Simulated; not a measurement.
# Se4In2Be, a composed functional: a self-consistent calculation at fixed positions

Program: an electronic-structure code (development build), plane waves with its own PAW datasets. The cell is a known structure type with other elements put in, at an estimated volume. It was generated, and needn't be a real material.

## Input

Lengths are in Å, energies in eV and positions fractional. Keys for the starting density, mixing and convergence are left out.

```yaml
crystal:
  lattice:
    - [0.0, 5.652956, 0.0]
    - [5.652956, 0.0, 0.0]
    - [2.826478, 2.826478, -5.651966]
  atoms:
    - { symbol: Se, position: [0.35, 0.39, 0.74] }
    - { symbol: Se, position: [0.61, 0.09, 0.26] }
    - { symbol: Se, position: [0.91, 0.87, 0.74] }
    - { symbol: Se, position: [0.13, 0.65, 0.26] }
    - { symbol: In, position: [0.75, 0.25, 0.5] }
    - { symbol: Be, position: [0.0, 0.0, 0.0] }
    - { symbol: In, position: [0.5, 0.5, 0.0] }
kpoints:
  mp_grid: { grid: [2, 2, 2], shift: [0, 0, 0] }
magnetization:
  spin_polarized: false
scf:
  occupations: { method: cold, width: 0.0655 }
hamiltonian:
  pseudopotentials: { kind: paw }
  xc: { preset: r2scan0, exx: 0.086 }
basis:
  ecutwfc: 500
```

## Result

The hybrid ran on the mesh above. Its free energy and density were then corrected to a 4×4×3 mesh, by adding the change that an r2SCAN run showed between the two meshes.

- Free energy: -33233.3770 eV per cell, -4747.6253 eV per atom (its zero depends on the PAW datasets)
- Valence electrons: 92
- k-points at the start of the run: 4
- Spin: not polarised

Electrons near each atom are the smooth valence density's integral over a sphere (radii in Å: Se 1.40, In 1.40, Be 1.31). The spheres may overlap, only waves up to 11 Å⁻¹ are summed, and the values aren't ionic charges.

| Atom | Electrons |
|---|---|
| Se 1 | 15.10 |
| Se 2 | 15.10 |
| Se 3 | 15.10 |
| Se 4 | 15.10 |
| In 5 | 11.55 |
| Be 6 | 1.53 |
| In 7 | 11.54 |

Long-wave Fourier components of the smooth valence density, as its integral over the cell times exp(-iG·r), in electrons:

| h k l | d, Å | Re | Im |
|---|---|---|---|
| 0 0 1 | 5.652 | -2.28 | 0.00 |
| 0 1 0 | 5.056 | -6.78 | -5.22 |
| 1 0 0 | 5.056 | -6.78 | 5.22 |
| 0 1 1 | 5.056 | -6.78 | 5.22 |
| 1 0 1 | 5.056 | -6.78 | -5.22 |
| 1 1 1 | 3.997 | 0.12 | 0.00 |
| 1 -1 0 | 3.997 | 0.12 | 0.00 |
| 1 1 0 | 3.264 | 16.7 | 45.1 |
| 1 -1 1 | 3.264 | 16.7 | 45.1 |
| 1 -1 -1 | 3.264 | 16.7 | -45.1 |
| 1 1 2 | 3.264 | 16.7 | -45.1 |
| 0 1 -1 | 3.135 | -9.43 | 11.2 |
| 1 0 -1 | 3.135 | -9.43 | -11.2 |
| 0 1 2 | 3.135 | -9.43 | -11.2 |

This state isn't known to be the ground state.
